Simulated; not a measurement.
# PdO2Ag2, PBE with spin-orbit coupling: a self-consistent calculation at fixed positions

Program: an electronic-structure code (development build), plane waves with its own PAW datasets. The cell matches entry 1509691 of the Crystallography Open Database, at 0.984 times its volume per atom.

## Input

Lengths are in Å, energies in eV and positions fractional. Keys for the starting density, mixing and convergence are left out.

```yaml
crystal:
  lattice:
    - [0.0, 2.991829, 0.0]
    - [4.53069, 0.0, 0.0]
    - [2.265345, 1.495914, -4.922179]
  atoms:
    - { symbol: Pd, position: [0.0, 0.0, 0.0] }
    - { symbol: O, position: [0.3627, 0.8627, 0.2746] }
    - { symbol: O, position: [0.6373, 0.1373, 0.7254] }
    - { symbol: Ag, position: [0.35758, 0.35758, 0.28484] }
    - { symbol: Ag, position: [0.64242, 0.64242, 0.71516] }
kpoints:
  mp_grid: { grid: [6, 5, 4], shift: [0.0, 0.5, 0.5] }
magnetization:
  noncollinear: true
  spin_orbit: true
scf:
  occupations: { method: fermi_dirac }
hamiltonian:
  pseudopotentials: { kind: paw_fr }
  xc: pbe
basis:
  ecutwfc: 420
```

## Result

- Free energy: -23291.5017 eV per cell, -4658.3003 eV per atom (its zero depends on the PAW datasets)
- Energy extrapolated to zero smearing: -23291.4940 eV per cell
- Valence electrons: 68
- k-points at the start of the run: 60
- Spin: spinor wavefunctions, with every site's spin moment under 0.01 μB

Electrons near each atom are the smooth valence density's integral over a sphere (radii in Å: Pd 1.40, O 0.95, Ag 1.40). The spheres may overlap, only waves up to 11 Å⁻¹ are summed, and the values aren't ionic charges.

| Atom | Electrons |
|---|---|
| Pd 1 | 17.70 |
| O 2 | 5.62 |
| O 3 | 5.62 |
| Ag 4 | 18.00 |
| Ag 5 | 18.00 |

Long-wave Fourier components of the smooth valence density, as its integral over the cell times exp(-iG·r), in electrons:

| h k l | d, Å | Re | Im |
|---|---|---|---|
| 0 0 1 | 4.922 | 6.43 | 0.00 |
| 0 1 0 | 4.116 | 1.71 | 0.00 |
| 0 1 1 | 4.116 | 1.71 | 0.00 |
| 1 0 0 | 2.863 | -9.62 | 0.00 |
| 1 0 1 | 2.863 | -9.62 | 0.00 |
| 0 1 2 | 2.658 | 24.1 | 0.00 |
| 0 1 -1 | 2.658 | 24.1 | 0.00 |
| 1 1 1 | 2.497 | 23.8 | 0.00 |
| 1 -1 0 | 2.497 | 23.8 | 0.00 |
| 0 0 2 | 2.461 | -16.8 | 0.00 |
| 0 2 1 | 2.265 | 35.3 | 0.00 |
| 1 1 0 | 2.227 | 5.54 | 0.00 |
| 1 1 2 | 2.227 | 5.54 | 0.00 |
| 1 -1 1 | 2.227 | 5.54 | 0.00 |

This state isn't known to be the ground state.
